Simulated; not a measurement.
# Ca2Ti2O6, PBE +U: a self-consistent calculation at fixed positions

Program: an electronic-structure code (development build), plane waves with its own PAW datasets. The cell matches entry 1011211 of the Crystallography Open Database, at 1.032 times its volume per atom.

## Input

Lengths are in Å, energies in eV and positions fractional. Keys for the starting density, mixing and convergence are left out.

```yaml
crystal:
  lattice:
    - [3.83470223, 0.0, 3.83470223]
    - [0.0, 3.83470223, 0.0]
    - [3.83470223, 0.0, -3.83470223]
  atoms:
    - { symbol: Ca, position: [0.0, 0.0, 0.0] }
    - { symbol: Ca, position: [0.5, 0.0, 0.5] }
    - { symbol: Ti, position: [0.0, 0.5, 0.5] }
    - { symbol: Ti, position: [0.5, 0.5, 0.0] }
    - { symbol: O, position: [0.25, 0.5, 0.25] }
    - { symbol: O, position: [0.75, 0.5, 0.75] }
    - { symbol: O, position: [0.25, 0.5, 0.75] }
    - { symbol: O, position: [0.75, 0.5, 0.25] }
    - { symbol: O, position: [0.0, 0.0, 0.5] }
    - { symbol: O, position: [0.5, 0.0, 0.0] }
kpoints:
  mp_grid: { grid: [4, 5, 4], shift: [0.0, 0.0, 0.0] }
magnetization:
  spin_polarized: false
scf:
  occupations: { method: fermi_dirac }
hamiltonian:
  pseudopotentials: { kind: paw }
  xc: pbe
  hubbard:
    projectors: all-electron-ortho-atomic
    sites: [{ species: Ti, l: d, u_eff: 5.98 }]
basis:
  ecutwfc: 420
```

## Result

- Free energy: -12043.2010 eV per cell, -1204.3201 eV per atom (its zero depends on the PAW datasets)
- Energy extrapolated to zero smearing: -12043.2010 eV per cell
- Valence electrons: 80
- k-points at the start of the run: 18
- Spin: not polarised

Electrons near each atom are the smooth valence density's integral over a sphere (radii in Å: Ca 1.40, Ti 1.40, O 0.95). The spheres may overlap, only waves up to 11 Å⁻¹ are summed, and the values aren't ionic charges.

| Atom | Electrons |
|---|---|
| Ca 1 | 8.38 |
| Ca 2 | 8.38 |
| Ti 3 | 12.27 |
| Ti 4 | 12.27 |
| O 5 | 5.80 |
| O 6 | 5.80 |
| O 7 | 5.80 |
| O 8 | 5.80 |
| O 9 | 5.80 |
| O 10 | 5.80 |

Eigenvalues of the Hubbard occupation matrices (for one spin):

- Ti 3 3d: 0.16 0.16 0.16 0.30 0.30
- Ti 4 3d: 0.16 0.16 0.16 0.30 0.30

Long-wave Fourier components of the smooth valence density, as its integral over the cell times exp(-iG·r), in electrons:

| h k l | d, Å | Re | Im |
|---|---|---|---|
| 0 1 0 | 3.835 | -13.6 | 0.00 |
| 1 0 1 | 3.835 | -13.6 | 0.00 |
| 1 0 -1 | 3.835 | -13.6 | 0.00 |
| 0 0 2 | 2.712 | 14.8 | 0.00 |
| 1 1 1 | 2.712 | 14.8 | 0.00 |
| 1 1 -1 | 2.712 | 14.8 | 0.00 |
| 1 -1 1 | 2.712 | 14.8 | 0.00 |
| 1 -1 -1 | 2.712 | 14.8 | 0.00 |
| 2 0 0 | 2.712 | 14.8 | 0.00 |
| 0 1 2 | 2.214 | 18.5 | 0.00 |
| 0 1 -2 | 2.214 | 18.5 | 0.00 |
| 2 1 0 | 2.214 | 18.5 | 0.00 |
| 2 -1 0 | 2.214 | 18.5 | 0.00 |
| 0 2 0 | 1.917 | 33.0 | 0.00 |

This state isn't known to be the ground state.
